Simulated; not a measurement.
# BeSr2Mg, a composed functional: a self-consistent calculation at fixed positions

Program: an electronic-structure code (development build), plane waves with its own PAW datasets. The cell is disordered. It was generated, and needn't be a real material.

## Input

Lengths are in Å, energies in eV and positions fractional. Keys for the starting density, mixing and convergence are left out.

```yaml
crystal:
  lattice:
    - [4.084725, 0.149453, -0.729647]
    - [-0.863446, 4.113933, -1.090606]
    - [0.21747, 0.87527, 4.519259]
  atoms:
    - { symbol: Be, position: [0.786344, 0.680345, 0.921274] }
    - { symbol: Sr, position: [0.070274, 0.588294, 0.460071] }
    - { symbol: Sr, position: [0.297625, 0.082665, 0.044104] }
    - { symbol: Mg, position: [0.680474, 0.053189, 0.585859] }
kpoints:
  mp_grid: { grid: [5, 4, 4], shift: [0.0, 0.0, 0.5] }
magnetization:
  spin_polarized: false
scf:
  occupations: { method: fermi_dirac, width: 0.1269 }
  lower_state_search: "off"
hamiltonian:
  pseudopotentials: { kind: paw }
  xc: { exchange: r2scan, correlation: pbesol }
basis:
  ecutwfc: 500
```

## Result

- Free energy: -9140.9504 eV per cell, -2285.2376 eV per atom (its zero depends on the PAW datasets)
- Energy extrapolated to zero smearing: -9140.8739 eV per cell
- Valence electrons: 32
- k-points at the start of the run: 40
- Spin: not polarised

Electrons near each atom are the smooth valence density's integral over a sphere (radii in Å: Be 1.31, Sr 1.40, Mg 1.40). The spheres may overlap, only waves up to 11 Å⁻¹ are summed, and the values aren't ionic charges.

| Atom | Electrons |
|---|---|
| Be 1 | 1.90 |
| Sr 2 | 8.35 |
| Sr 3 | 8.33 |
| Mg 4 | 9.30 |

Long-wave Fourier components of the smooth valence density, as its integral over the cell times exp(-iG·r), in electrons:

| h k l | d, Å | Re | Im |
|---|---|---|---|
| 0 0 1 | 4.557 | -6.08 | 1.39 |
| 0 1 0 | 4.295 | 7.39 | -1.39 |
| 1 0 0 | 4.089 | 0.72 | -0.24 |
| 0 1 -1 | 3.278 | 1.30 | -5.62 |
| 1 0 -1 | 3.260 | 2.65 | -5.34 |
| 1 -1 0 | 3.170 | -8.23 | -0.53 |
| 0 1 1 | 2.992 | 2.56 | 1.10 |
| 1 0 1 | 2.865 | -7.37 | -9.16 |
| 1 1 0 | 2.789 | -6.58 | 7.48 |
| 1 -1 -1 | 2.644 | 12.2 | -6.00 |
| 1 -1 1 | 2.563 | 4.99 | -8.77 |
| 1 1 -1 | 2.552 | 2.88 | -11.8 |
| 0 0 2 | 2.278 | 8.34 | -5.50 |
| 1 1 1 | 2.237 | -3.18 | -8.88 |

This state isn't known to be the ground state.
